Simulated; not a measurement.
# RuSe4SnCu2, a composed functional: a self-consistent calculation at fixed positions

Program: an electronic-structure code (development build), plane waves with its own PAW datasets. The cell is a known structure type with other elements put in, then strained and with its atoms displaced. It was generated, and needn't be a real material.

## Input

Lengths are in Å, energies in eV and positions fractional. Keys for the starting density, mixing and convergence are left out.

```yaml
crystal:
  lattice:
    - [-0.161633, 5.532471, -0.006073]
    - [5.529211, -0.161633, 0.059378]
    - [2.624519, 2.691481, -5.448594]
  atoms:
    - { symbol: Ru, position: [0.96376, 0.970402, 0.031954] }
    - { symbol: Se, position: [0.378472, 0.401072, 0.707943] }
    - { symbol: Se, position: [0.624298, 0.15744, 0.249849] }
    - { symbol: Se, position: [0.862332, 0.876997, 0.74407] }
    - { symbol: Se, position: [0.141957, 0.638853, 0.26178] }
    - { symbol: Sn, position: [0.452424, 0.488653, 0.994875] }
    - { symbol: Cu, position: [0.733505, 0.260634, 0.518481] }
    - { symbol: Cu, position: [0.256912, 0.789005, 0.488003] }
kpoints:
  mp_grid: { grid: [4, 4, 4], shift: [0.5, 0.5, 0.0] }
magnetization:
  spin_polarized: false
scf:
  occupations: { method: fermi_dirac }
  lower_state_search: "off"
hamiltonian:
  pseudopotentials: { kind: paw }
  xc: { exchange: r2scan, correlation: pbe }
total_charge: -1
basis:
  ecutwfc: 500
```

## Result

- Free energy: -47088.5297 eV per cell, -5886.0662 eV per atom (its zero depends on the PAW datasets)
- Energy extrapolated to zero smearing: -47088.4363 eV per cell
- Valence electrons: 133
- k-points at the start of the run: 32
- Spin: not polarised

Electrons near each atom are the smooth valence density's integral over a sphere (radii in Å: Ru 1.40, Se 1.40, Sn 1.40, Cu 1.40). The spheres may overlap, only waves up to 11 Å⁻¹ are summed, and the values aren't ionic charges.

| Atom | Electrons |
|---|---|
| Ru 1 | 15.20 |
| Se 2 | 15.47 |
| Se 3 | 15.44 |
| Se 4 | 15.39 |
| Se 5 | 15.54 |
| Sn 6 | 12.65 |
| Cu 7 | 18.87 |
| Cu 8 | 18.95 |

Long-wave Fourier components of the smooth valence density, as its integral over the cell times exp(-iG·r), in electrons:

| h k l | d, Å | Re | Im |
|---|---|---|---|
| 0 0 1 | 5.474 | -15.0 | -2.12 |
| 0 1 0 | 4.973 | 2.37 | 1.81 |
| 1 0 1 | 4.935 | 1.32 | 0.16 |
| 1 0 0 | 4.930 | -2.32 | -0.38 |
| 0 1 1 | 4.888 | 2.79 | -0.10 |
| 1 -1 0 | 4.025 | -10.2 | -2.67 |
| 1 1 1 | 3.796 | -11.9 | 2.84 |
| 1 -1 1 | 3.269 | 41.0 | 50.2 |
| 1 -1 -1 | 3.217 | 50.0 | -34.9 |
| 1 1 0 | 3.140 | 51.9 | 47.6 |
| 1 1 2 | 3.099 | 46.2 | -44.2 |
| 0 1 -1 | 3.075 | 0.45 | 4.62 |
| 1 0 2 | 3.047 | 4.35 | -1.12 |
| 1 0 -1 | 3.043 | 9.16 | 4.08 |

This state isn't known to be the ground state.
